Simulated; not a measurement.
# NiN, a composed functional: a self-consistent calculation at fixed positions

Program: an electronic-structure code (development build), plane waves with its own PAW datasets. The cell is a known structure type with other elements put in, then strained and with its atoms displaced. It was generated, and needn't be a real material.

## Input

Lengths are in Å, energies in eV and positions fractional. Keys for the starting density, mixing and convergence are left out.

```yaml
crystal:
  lattice:
    - [2.685408, 0.031749, 0.017398]
    - [0.031749, 2.67484, 0.047566]
    - [0.017398, 0.047566, 2.611503]
  atoms:
    - { symbol: Ni, position: [0.984697, 0.008414, 0.032298] }
    - { symbol: "N", position: [0.508451, 0.48576, 0.508788] }
kpoints:
  mp_grid: { grid: [7, 7, 7], shift: [0.0, 0.5, 0.5] }
magnetization:
  spin_polarized: false
scf:
  occupations: { method: fermi_dirac, width: 0.1167 }
  lower_state_search: "off"
hamiltonian:
  pseudopotentials: { kind: paw }
  xc: { exchange: rpw86, correlation: lyp }
basis:
  ecutwfc: 420
```

## Result

- Free energy: -6254.0533 eV per cell, -3127.0267 eV per atom (its zero depends on the PAW datasets)
- Energy extrapolated to zero smearing: -6254.0075 eV per cell
- Valence electrons: 23
- k-points at the start of the run: 172
- Spin: not polarised

Electrons near each atom are the smooth valence density's integral over a sphere (radii in Å: Ni 1.38, N 1.02). The spheres may overlap, only waves up to 11 Å⁻¹ are summed, and the values aren't ionic charges.

| Atom | Electrons |
|---|---|
| Ni 1 | 17.62 |
| N 2 | 4.60 |

Long-wave Fourier components of the smooth valence density, as its integral over the cell times exp(-iG·r), in electrons:

| h k l | d, Å | Re | Im |
|---|---|---|---|
| 1 0 0 | 2.685 | 9.74 | 1.40 |
| 0 1 0 | 2.673 | 9.77 | -0.95 |
| 0 0 1 | 2.610 | 9.42 | -2.38 |
| 1 1 0 | 1.917 | 12.0 | 0.51 |
| 0 1 1 | 1.902 | 11.6 | -2.50 |
| 1 0 1 | 1.883 | 11.7 | -1.26 |
| 1 -1 0 | 1.873 | 11.6 | 1.24 |
| 1 0 -1 | 1.860 | 11.2 | 2.93 |
| 0 1 -1 | 1.835 | 11.3 | 1.70 |
| 1 1 1 | 1.571 | 7.01 | -1.29 |
| 1 -1 -1 | 1.533 | 6.49 | 2.86 |
| 1 1 -1 | 1.520 | 6.69 | 1.84 |
| 1 -1 1 | 1.510 | 6.89 | -0.23 |
| 2 0 0 | 1.342 | 7.36 | 1.23 |

This state isn't known to be the ground state.
